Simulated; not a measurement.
# Bi2O9CdNb2, r2SCAN: a self-consistent calculation at fixed positions

Program: an electronic-structure code (development build), plane waves with its own PAW datasets. The cell is a known structure type with other elements put in, at an estimated volume. It was generated, and needn't be a real material.

## Input

Lengths are in Å, energies in eV and positions fractional. Keys for the starting density, mixing and convergence are left out.

```yaml
crystal:
  lattice:
    - [-2.71624, 2.721681, 0.0]
    - [2.71624, 0.0, 12.62666]
    - [2.71624, 2.721681, 0.0]
  atoms:
    - { symbol: Bi, position: [0.202, 0.404, 0.798] }
    - { symbol: Bi, position: [0.798, 0.596, 0.202] }
    - { symbol: O, position: [0.25, 0.5, 0.25] }
    - { symbol: O, position: [0.5, 0.0, 0.5] }
    - { symbol: Cd, position: [0.0, 0.0, 0.0] }
    - { symbol: O, position: [0.088, 0.176, 0.412] }
    - { symbol: O, position: [0.412, 0.824, 0.088] }
    - { symbol: Nb, position: [0.412, 0.824, 0.588] }
    - { symbol: Nb, position: [0.588, 0.176, 0.412] }
    - { symbol: O, position: [0.324, 0.648, 0.676] }
    - { symbol: O, position: [0.676, 0.352, 0.324] }
    - { symbol: O, position: [0.912, 0.824, 0.588] }
    - { symbol: O, position: [0.588, 0.176, 0.912] }
    - { symbol: O, position: [0.75, 0.5, 0.75] }
kpoints:
  mp_grid: { grid: [5, 2, 5], shift: [0.5, 0.5, 0.5] }
magnetization:
  spin_polarized: false
scf:
  occupations: { method: fermi_dirac }
  lower_state_search: "off"
hamiltonian:
  pseudopotentials: { kind: paw }
  xc: r2scan
basis:
  ecutwfc: 500
```

## Result

- Free energy: -47337.2009 eV per cell, -3381.2286 eV per atom (its zero depends on the PAW datasets)
- Energy extrapolated to zero smearing: -47337.1571 eV per cell
- Valence electrons: 130
- k-points at the start of the run: 15
- Spin: not polarised

Electrons near each atom are the smooth valence density's integral over a sphere (radii in Å: Bi 1.40, O 0.95, Cd 1.40, Nb 1.40). The spheres may overlap, only waves up to 11 Å⁻¹ are summed, and the values aren't ionic charges.

| Atom | Electrons |
|---|---|
| Bi 1 | 12.62 |
| Bi 2 | 12.62 |
| O 3 | 5.73 |
| O 4 | 5.62 |
| Cd 5 | 18.31 |
| O 6 | 5.83 |
| O 7 | 5.83 |
| Nb 8 | 11.97 |
| Nb 9 | 11.97 |
| O 10 | 5.54 |
| O 11 | 5.54 |
| O 12 | 5.83 |
| O 13 | 5.83 |
| O 14 | 5.73 |

Long-wave Fourier components of the smooth valence density, as its integral over the cell times exp(-iG·r), in electrons:

| h k l | d, Å | Re | Im |
|---|---|---|---|
| 0 1 0 | 12.627 | 4.46 | 0.00 |
| 0 2 0 | 6.313 | 14.0 | 0.00 |
| 0 3 0 | 4.209 | -12.3 | 0.00 |
| 0 0 1 | 3.801 | -2.55 | 0.00 |
| 0 1 1 | 3.801 | -2.54 | 0.00 |
| 1 0 0 | 3.801 | -2.55 | 0.00 |
| 1 -1 0 | 3.801 | -2.54 | 0.00 |
| 0 1 -1 | 3.498 | 6.53 | 0.00 |
| 0 2 1 | 3.498 | 6.53 | 0.00 |
| 1 1 0 | 3.498 | 6.53 | 0.00 |
| 1 -2 0 | 3.498 | 6.53 | 0.00 |
| 0 4 0 | 3.157 | -1.72 | 0.00 |
| 0 2 -1 | 3.059 | 30.8 | 0.00 |
| 0 3 1 | 3.059 | 30.8 | 0.00 |

This state isn't known to be the ground state.
